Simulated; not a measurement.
# S6Cl2Ag2Bi3, a composed functional: a self-consistent calculation at fixed positions

Program: an electronic-structure code (development build), plane waves with its own PAW datasets. The cell is a crystal's, with a point defect. It was generated, and needn't be a real material.

## Input

Lengths are in Å, energies in eV and positions fractional. Keys for the starting density, mixing and convergence are left out.

```yaml
crystal:
  lattice:
    - [7.736894, -0.007755, 0.007669]
    - [-0.003994, 3.977223, 0.000645]
    - [-2.63448, 0.004346, 10.419681]
  atoms:
    - { symbol: S, position: [0.052794, 0.253175, 0.151635] }
    - { symbol: S, position: [0.948226, 0.762284, 0.842083] }
    - { symbol: S, position: [0.202755, 0.186141, 0.670174] }
    - { symbol: S, position: [0.801372, 0.802591, 0.351445] }
    - { symbol: Cl, position: [0.623061, 0.287588, 0.916124] }
    - { symbol: Cl, position: [0.40936, 0.748527, 0.123721] }
    - { symbol: Ag, position: [0.0447, 0.207104, 0.419866] }
    - { symbol: Ag, position: [0.972091, 0.744011, 0.579374] }
    - { symbol: S, position: [0.709813, 0.302076, 0.560744] }
    - { symbol: S, position: [0.30035, 0.782999, 0.433876] }
    - { symbol: Bi, position: [0.533053, 0.285646, 0.363781] }
    - { symbol: Bi, position: [0.453023, 0.710227, 0.661263] }
    - { symbol: Bi, position: [0.793557, 0.756662, 0.059577] }
kpoints:
  mp_grid: { grid: [3, 5, 2], shift: [0.0, 0.5, 0.5] }
magnetization:
  spin_polarized: false
scf:
  occupations: { method: fermi_dirac, width: 0.0816 }
  lower_state_search: "off"
hamiltonian:
  pseudopotentials: { kind: paw }
  xc: { exchange: r2scan, correlation: pbe }
basis:
  ecutwfc: 500
```

## Result

- Free energy: -60037.4549 eV per cell, -4618.2658 eV per atom (its zero depends on the PAW datasets)
- Energy extrapolated to zero smearing: -60037.3283 eV per cell
- Valence electrons: 133
- k-points at the start of the run: 15
- Spin: not polarised

Electrons near each atom are the smooth valence density's integral over a sphere (radii in Å: S 1.32, Cl 1.28, Ag 1.40, Bi 1.40). The spheres may overlap, only waves up to 11 Å⁻¹ are summed, and the values aren't ionic charges.

| Atom | Electrons |
|---|---|
| S 1 | 5.07 |
| S 2 | 4.93 |
| S 3 | 5.27 |
| S 4 | 5.34 |
| Cl 5 | 6.29 |
| Cl 6 | 6.15 |
| Ag 7 | 18.04 |
| Ag 8 | 18.05 |
| S 9 | 5.54 |
| S 10 | 5.39 |
| Bi 11 | 12.79 |
| Bi 12 | 12.63 |
| Bi 13 | 12.53 |

Long-wave Fourier components of the smooth valence density, as its integral over the cell times exp(-iG·r), in electrons:

| h k l | d, Å | Re | Im |
|---|---|---|---|
| 0 0 1 | 10.422 | -35.0 | -4.89 |
| 1 0 0 | 7.503 | 12.8 | 10.6 |
| 1 0 -1 | 6.946 | -15.8 | 14.0 |
| 1 0 1 | 5.487 | -10.1 | 12.4 |
| 0 0 2 | 5.211 | 21.5 | -6.90 |
| 1 0 -2 | 4.874 | 19.5 | 13.4 |
| 0 1 0 | 3.977 | 0.46 | 10.7 |
| 1 0 2 | 3.861 | 14.7 | 7.45 |
| 2 0 -1 | 3.841 | -22.0 | 3.15 |
| 2 0 0 | 3.751 | 30.0 | 3.88 |
| 0 1 1 | 3.716 | -18.7 | 5.03 |
| 0 1 -1 | 3.715 | 15.3 | 11.6 |
| 1 -1 0 | 3.517 | 16.1 | -5.69 |
| 1 1 0 | 3.511 | 1.84 | -0.25 |

This state isn't known to be the ground state.
